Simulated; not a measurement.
# La2Tb2K2O6, r2SCAN: a self-consistent calculation at fixed positions

Program: an electronic-structure code (development build), plane waves with its own PAW datasets. The cell is a known structure type with other elements put in, at an estimated volume. It was generated, and needn't be a real material.

## Input

Lengths are in Å, energies in eV and positions fractional. Keys for the starting density, mixing and convergence are left out.

```yaml
crystal:
  lattice:
    - [0.0, 4.094928, 0.0]
    - [6.898474, -2.047464, 0.0]
    - [2.062789, 0.0, -7.366246]
  atoms:
    - { symbol: La, position: [0.65026, 0.30052, 0.91728] }
    - { symbol: La, position: [0.34974, 0.69948, 0.08272] }
    - { symbol: Tb, position: [0.00608, 0.01216, 0.22541] }
    - { symbol: Tb, position: [0.99392, 0.98784, 0.77459] }
    - { symbol: K, position: [0.35744, 0.71488, 0.5652] }
    - { symbol: K, position: [0.64256, 0.28512, 0.4348] }
    - { symbol: O, position: [0.8345, 0.669, 0.8642] }
    - { symbol: O, position: [0.1655, 0.331, 0.1358] }
    - { symbol: O, position: [0.4941, 0.9882, 0.797] }
    - { symbol: O, position: [0.5059, 0.0118, 0.203] }
    - { symbol: O, position: [0.151, 0.302, 0.7138] }
    - { symbol: O, position: [0.849, 0.698, 0.2862] }
kpoints:
  mp_grid: { grid: [5, 3, 3], shift: [0.0, 0.5, 0.0] }
magnetization:
  spin_polarized: false
scf:
  occupations: { method: fermi_dirac, width: 0.0141 }
hamiltonian:
  pseudopotentials: { kind: paw }
  xc: r2scan
basis:
  ecutwfc: 500
```

## Result

- Free energy: -38944.8926 eV per cell, -3245.4077 eV per atom (its zero depends on the PAW datasets)
- Energy extrapolated to zero smearing: -38944.8926 eV per cell
- Valence electrons: 114
- k-points at the start of the run: 23 (the crystal's symmetry wasn't imposed)
- Spin: not polarised

Electrons near each atom are the smooth valence density's integral over a sphere (radii in Å: La 1.40, Tb 1.40, K 1.40, O 0.95). The spheres may overlap, only waves up to 11 Å⁻¹ are summed, and the values aren't ionic charges.

| Atom | Electrons |
|---|---|
| La 1 | 8.20 |
| La 2 | 8.20 |
| Tb 3 | 17.50 |
| Tb 4 | 17.50 |
| K 5 | 7.87 |
| K 6 | 7.87 |
| O 7 | 5.70 |
| O 8 | 5.70 |
| O 9 | 5.84 |
| O 10 | 5.84 |
| O 11 | 5.69 |
| O 12 | 5.69 |

Long-wave Fourier components of the smooth valence density, as its integral over the cell times exp(-iG·r), in electrons:

| h k l | d, Å | Re | Im |
|---|---|---|---|
| 0 0 1 | 7.366 | 14.8 | 0.00 |
| 0 1 0 | 6.643 | 26.9 | 0.00 |
| 0 1 1 | 5.767 | 5.72 | 0.00 |
| 0 1 -1 | 4.381 | 3.11 | 0.00 |
| 1 0 0 | 3.913 | 14.3 | 0.00 |
| 1 -1 0 | 3.913 | 14.3 | 0.00 |
| 0 0 2 | 3.683 | -30.8 | 0.00 |
| 0 1 2 | 3.668 | -30.3 | 0.00 |
| 1 0 1 | 3.575 | 4.80 | 0.01 |
| 1 -1 -1 | 3.575 | 4.80 | 0.01 |
| 0 2 1 | 3.390 | 1.90 | 0.00 |
| 1 0 -1 | 3.348 | 4.02 | -0.01 |
| 1 -1 1 | 3.348 | 4.02 | -0.01 |
| 0 2 0 | 3.321 | 4.01 | 0.00 |

This state isn't known to be the ground state.
